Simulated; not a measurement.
# Cr6Ga2, PBE: a self-consistent calculation at fixed positions

Program: an electronic-structure code (development build), plane waves with its own PAW datasets. The cell matches entry 1524415 of the Crystallography Open Database, at 1.016 times its volume per atom.

## Input

Lengths are in Å, energies in eV and positions fractional. Keys for the starting density, mixing and convergence are left out.

```yaml
crystal:
  lattice:
    - [4.677497, 0.0, 0.0]
    - [0.0, 4.677497, 0.0]
    - [0.0, 0.0, 4.677497]
  atoms:
    - { symbol: Cr, position: [0.25, 0.0, 0.5] }
    - { symbol: Cr, position: [0.5, 0.75, 0.0] }
    - { symbol: Cr, position: [0.75, 0.0, 0.5] }
    - { symbol: Cr, position: [0.5, 0.25, 0.0] }
    - { symbol: Cr, position: [0.0, 0.5, 0.75] }
    - { symbol: Cr, position: [0.0, 0.5, 0.25] }
    - { symbol: Ga, position: [0.0, 0.0, 0.0] }
    - { symbol: Ga, position: [0.5, 0.5, 0.5] }
kpoints:
  mp_grid: { grid: [4, 4, 4], shift: [0.5, 0.5, 0.5] }
magnetization:
  spin_polarized: false
scf:
  occupations: { method: fermi_dirac }
  lower_state_search: "off"
hamiltonian:
  pseudopotentials: { kind: paw }
  xc: pbe
basis:
  ecutwfc: 420
```

## Result

- Free energy: -27832.7472 eV per cell, -3479.0934 eV per atom (its zero depends on the PAW datasets)
- Energy extrapolated to zero smearing: -27832.6461 eV per cell
- Valence electrons: 110
- k-points at the start of the run: 4
- Spin: not polarised

Electrons near each atom are the smooth valence density's integral over a sphere (radii in Å: Cr 1.40, Ga 1.40). The spheres may overlap, only waves up to 11 Å⁻¹ are summed, and the values aren't ionic charges.

| Atom | Electrons |
|---|---|
| Cr 1 | 13.69 |
| Cr 2 | 13.69 |
| Cr 3 | 13.69 |
| Cr 4 | 13.69 |
| Cr 5 | 13.69 |
| Cr 6 | 13.69 |
| Ga 7 | 12.62 |
| Ga 8 | 12.62 |

Long-wave Fourier components of the smooth valence density, as its integral over the cell times exp(-iG·r), in electrons:

| h k l | d, Å | Re | Im |
|---|---|---|---|
| 0 1 1 | 3.308 | -0.83 | 0.00 |
| 0 1 -1 | 3.308 | -0.83 | 0.00 |
| 1 0 1 | 3.308 | -0.83 | 0.00 |
| 1 0 -1 | 3.308 | -0.83 | 0.00 |
| 1 1 0 | 3.308 | -0.83 | 0.00 |
| 1 -1 0 | 3.308 | -0.83 | 0.00 |
| 0 0 2 | 2.339 | 31.0 | 0.00 |
| 0 2 0 | 2.339 | 31.0 | 0.00 |
| 2 0 0 | 2.339 | 31.0 | 0.00 |
| 0 1 2 | 2.092 | 27.4 | 0.00 |
| 0 1 -2 | 2.092 | 27.4 | 0.00 |
| 0 2 1 | 2.092 | -27.4 | 0.00 |
| 0 2 -1 | 2.092 | -27.4 | 0.00 |
| 1 0 2 | 2.092 | -27.4 | 0.00 |

This state isn't known to be the ground state.
